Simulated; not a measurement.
# F6LiBiCs2, HSE06: a self-consistent calculation at fixed positions

Program: an electronic-structure code (development build), plane waves with its own PAW datasets. The cell is a known structure type with other elements put in, at an estimated volume. It was generated, and needn't be a real material.

## Input

Lengths are in Å, energies in eV and positions fractional. Keys for the starting density, mixing and convergence are left out.

```yaml
crystal:
  lattice:
    - [0.0, 4.462268, 4.462268]
    - [4.462268, 0.0, 4.462268]
    - [4.462268, 4.462268, 0.0]
  atoms:
    - { symbol: F, position: [0.76, 0.24, 0.24] }
    - { symbol: F, position: [0.24, 0.76, 0.24] }
    - { symbol: F, position: [0.24, 0.76, 0.76] }
    - { symbol: F, position: [0.76, 0.24, 0.76] }
    - { symbol: F, position: [0.24, 0.24, 0.76] }
    - { symbol: F, position: [0.76, 0.76, 0.24] }
    - { symbol: Li, position: [0.5, 0.5, 0.5] }
    - { symbol: Bi, position: [0.0, 0.0, 0.0] }
    - { symbol: Cs, position: [0.25, 0.25, 0.25] }
    - { symbol: Cs, position: [0.75, 0.75, 0.75] }
kpoints:
  mp_grid: { grid: [2, 2, 2], shift: [0, 0, 0] }
magnetization:
  spin_polarized: false
scf:
  occupations: { method: fermi_dirac, width: 0.0641 }
hamiltonian:
  pseudopotentials: { kind: paw }
  xc: hse06
basis:
  ecutwfc: 420
```

## Result

The hybrid ran on the mesh above. Its free energy and density were then corrected to a 4×4×4 mesh, by adding the change that a PBE run showed between the two meshes.

- Free energy: -28814.2137 eV per cell, -2881.4214 eV per atom (its zero depends on the PAW datasets)
- Valence electrons: 78
- k-points at the start of the run: 3
- Spin: not polarised

Electrons near each atom are the smooth valence density's integral over a sphere (radii in Å: F 0.96, Li 1.40, Bi 1.40, Cs 1.40). The spheres may overlap, only waves up to 11 Å⁻¹ are summed, and the values aren't ionic charges.

| Atom | Electrons |
|---|---|
| F 1 | 6.76 |
| F 2 | 6.76 |
| F 3 | 6.76 |
| F 4 | 6.76 |
| F 5 | 6.76 |
| F 6 | 6.76 |
| Li 7 | 2.43 |
| Bi 8 | 12.94 |
| Cs 9 | 6.72 |
| Cs 10 | 6.72 |

Long-wave Fourier components of the smooth valence density, as its integral over the cell times exp(-iG·r), in electrons:

| h k l | d, Å | Re | Im |
|---|---|---|---|
| 0 0 1 | 5.153 | 11.6 | 0.00 |
| 0 1 0 | 5.153 | 11.6 | 0.00 |
| 1 0 0 | 5.153 | 11.6 | 0.00 |
| 1 1 1 | 5.153 | 11.6 | 0.00 |
| 0 1 1 | 4.462 | 15.1 | 0.00 |
| 1 0 1 | 4.462 | 15.1 | 0.00 |
| 1 1 0 | 4.462 | 15.1 | 0.00 |
| 1 1 2 | 3.155 | 5.48 | 0.00 |
| 1 -1 0 | 3.155 | 5.48 | 0.00 |
| 0 1 -1 | 3.155 | 5.48 | 0.00 |
| 1 0 -1 | 3.155 | 5.48 | 0.00 |
| 1 2 1 | 3.155 | 5.48 | 0.00 |
| 2 1 1 | 3.155 | 5.48 | 0.00 |
| 0 2 1 | 2.691 | 4.66 | 0.00 |

This state isn't known to be the ground state.
